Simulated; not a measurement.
# LuFe2Se4, LDA +U: a self-consistent calculation at fixed positions

Program: an electronic-structure code (development build), plane waves with its own PAW datasets. The cell is a known structure type with other elements put in, at an estimated volume. It was generated, and needn't be a real material.

## Input

Lengths are in Å, energies in eV and positions fractional. Keys for the starting density, mixing and convergence are left out.

```yaml
crystal:
  lattice:
    - [4.239449, 0.0, 0.0]
    - [-2.119724, 3.671474, 0.0]
    - [0.0, -2.447645, 10.3832]
  atoms:
    - { symbol: Lu, position: [0.0, 0.0, 0.0] }
    - { symbol: Fe, position: [0.21518, 0.43036, 0.64554], spin: 4.0 }
    - { symbol: Fe, position: [0.78482, 0.56964, 0.35446], spin: 4.0 }
    - { symbol: Se, position: [0.1281, 0.2562, 0.3843] }
    - { symbol: Se, position: [0.8719, 0.7438, 0.6157] }
    - { symbol: Se, position: [0.2926, 0.5852, 0.8778] }
    - { symbol: Se, position: [0.7074, 0.4148, 0.1222] }
kpoints:
  mp_grid: { grid: [5, 5, 2], shift: [0.0, 0.0, 0.0] }
magnetization:
  spin_polarized: true
scf:
  occupations: { method: fermi_dirac }
hamiltonian:
  pseudopotentials: { kind: paw }
  xc: lda
  hubbard:
    projectors: all-electron-ortho-atomic
    sites: [{ species: Fe, l: d, u_eff: 3.95 }]
    double_counting: amf
basis:
  ecutwfc: 420
```

## Result

- Free energy: -44872.1178 eV per cell, -6410.3025 eV per atom (its zero depends on the PAW datasets)
- Energy extrapolated to zero smearing: -44872.0762 eV per cell
- Valence electrons: 121
- k-points at the start of the run: 26 (the crystal's symmetry wasn't imposed)
- Spin: collinear, with every site's spin moment under 0.01 μB

Electrons near each atom are the smooth valence density's integral over a sphere (radii in Å: Lu 1.40, Fe 1.40, Se 1.40). The spheres may overlap, only waves up to 11 Å⁻¹ are summed, and the values aren't ionic charges.

| Atom | Electrons |
|---|---|
| Lu 1 | 22.91 |
| Fe 2 | 15.48 |
| Fe 3 | 15.48 |
| Se 4 | 15.06 |
| Se 5 | 15.06 |
| Se 6 | 15.23 |
| Se 7 | 15.23 |

Long-wave Fourier components of the smooth valence density, as its integral over the cell times exp(-iG·r), in electrons:

| h k l | d, Å | Re | Im |
|---|---|---|---|
| 0 0 1 | 10.383 | 4.25 | 0.00 |
| 0 0 2 | 5.192 | 18.5 | 0.00 |
| 0 1 -1 | 3.646 | 34.7 | 0.00 |
| 1 0 0 | 3.646 | 34.7 | 0.00 |
| 1 -1 0 | 3.646 | 34.7 | 0.00 |
| 0 1 0 | 3.574 | -25.4 | 0.00 |
| 1 0 -1 | 3.574 | -25.4 | 0.00 |
| 1 -1 1 | 3.574 | -25.4 | 0.00 |
| 0 0 3 | 3.461 | 38.7 | 0.00 |
| 0 1 -2 | 3.321 | 21.6 | 0.00 |
| 1 0 1 | 3.321 | 21.5 | 0.00 |
| 1 -1 -1 | 3.321 | 21.6 | 0.00 |
| 0 1 1 | 3.163 | 2.18 | 0.00 |
| 1 0 -2 | 3.163 | 2.18 | 0.00 |

This state isn't known to be the ground state.
